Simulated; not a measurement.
# Cr2F6, r2SCAN +U: a self-consistent calculation at fixed positions

Program: an electronic-structure code (development build), plane waves with its own PAW datasets. The cell matches entry 2102657 of the Crystallography Open Database, at 0.998 times its volume per atom.

## Input

Lengths are in Å, energies in eV and positions fractional. Keys for the starting density, mixing and convergence are left out.

```yaml
crystal:
  lattice:
    - [2.33012747, 1.34529776, 4.39389328]
    - [-2.33012747, 1.34529776, 4.39389328]
    - [0.0, -2.69059553, 4.39389328]
  atoms:
    - { symbol: Cr, position: [0.0, 0.0, 0.0] }
    - { symbol: Cr, position: [0.5, 0.5, 0.5] }
    - { symbol: F, position: [0.908, 0.592, 0.25] }
    - { symbol: F, position: [0.25, 0.908, 0.592] }
    - { symbol: F, position: [0.592, 0.25, 0.908] }
    - { symbol: F, position: [0.092, 0.408, 0.75] }
    - { symbol: F, position: [0.75, 0.092, 0.408] }
    - { symbol: F, position: [0.408, 0.75, 0.092] }
kpoints:
  mp_grid: { grid: [5, 5, 5], shift: [0.5, 0.5, 0.5] }
magnetization:
  spin_polarized: true
scf:
  occupations: { method: fermi_dirac }
hamiltonian:
  pseudopotentials: { kind: paw }
  xc: r2scan
  hubbard:
    projectors: all-electron-ortho-atomic
    sites: [{ species: Cr, l: d, u_eff: 1.58 }]
basis:
  ecutwfc: 500
```

## Result

- Free energy: -11629.6034 eV per cell, -1453.7004 eV per atom (its zero depends on the PAW datasets)
- Energy extrapolated to zero smearing: -11629.6034 eV per cell
- Valence electrons: 70
- k-points at the start of the run: 63 (the crystal's symmetry wasn't imposed)
- Spin: collinear
- Total spin moment of the cell: about 0.0 μB

Electrons near each atom are the smooth valence density's integral over a sphere (radii in Å: Cr 1.40, F 0.96). The spheres may overlap, only waves up to 11 Å⁻¹ are summed, and the values aren't ionic charges. The spin moments are the program's own, from other spheres that don't overlap.

| Atom | Electrons | Spin moment, μB |
|---|---|---|
| Cr 1 | 14.45 | -2.37 |
| Cr 2 | 14.45 | 2.37 |
| F 3 | 6.81 | 0.00 |
| F 4 | 6.81 | 0.00 |
| F 5 | 6.81 | 0.00 |
| F 6 | 6.81 | 0.00 |
| F 7 | 6.81 | 0.00 |
| F 8 | 6.81 | 0.00 |

Long-wave Fourier components of the smooth valence density, as its integral over the cell times exp(-iG·r), in electrons:

| h k l | d, Å | Re | Im |
|---|---|---|---|
| 0 1 1 | 3.442 | 20.8 | 0.00 |
| 1 0 1 | 3.442 | 20.8 | 0.00 |
| 1 1 0 | 3.442 | 20.8 | 0.00 |
| 1 2 1 | 2.553 | 15.5 | 0.00 |
| 2 1 1 | 2.553 | 15.5 | 0.00 |
| 1 1 2 | 2.553 | 15.5 | 0.00 |
| 1 -1 0 | 2.330 | 1.49 | 0.00 |
| 0 1 -1 | 2.330 | 1.49 | 0.00 |
| 1 0 -1 | 2.330 | 1.49 | 0.00 |
| 2 2 2 | 2.197 | -11.9 | 0.00 |
| 0 2 1 | 2.059 | -21.4 | 0.00 |
| 2 0 1 | 2.059 | 21.4 | 0.00 |
| 0 1 2 | 2.059 | 21.4 | 0.00 |
| 1 0 2 | 2.059 | -21.4 | 0.00 |

This state isn't known to be the ground state.
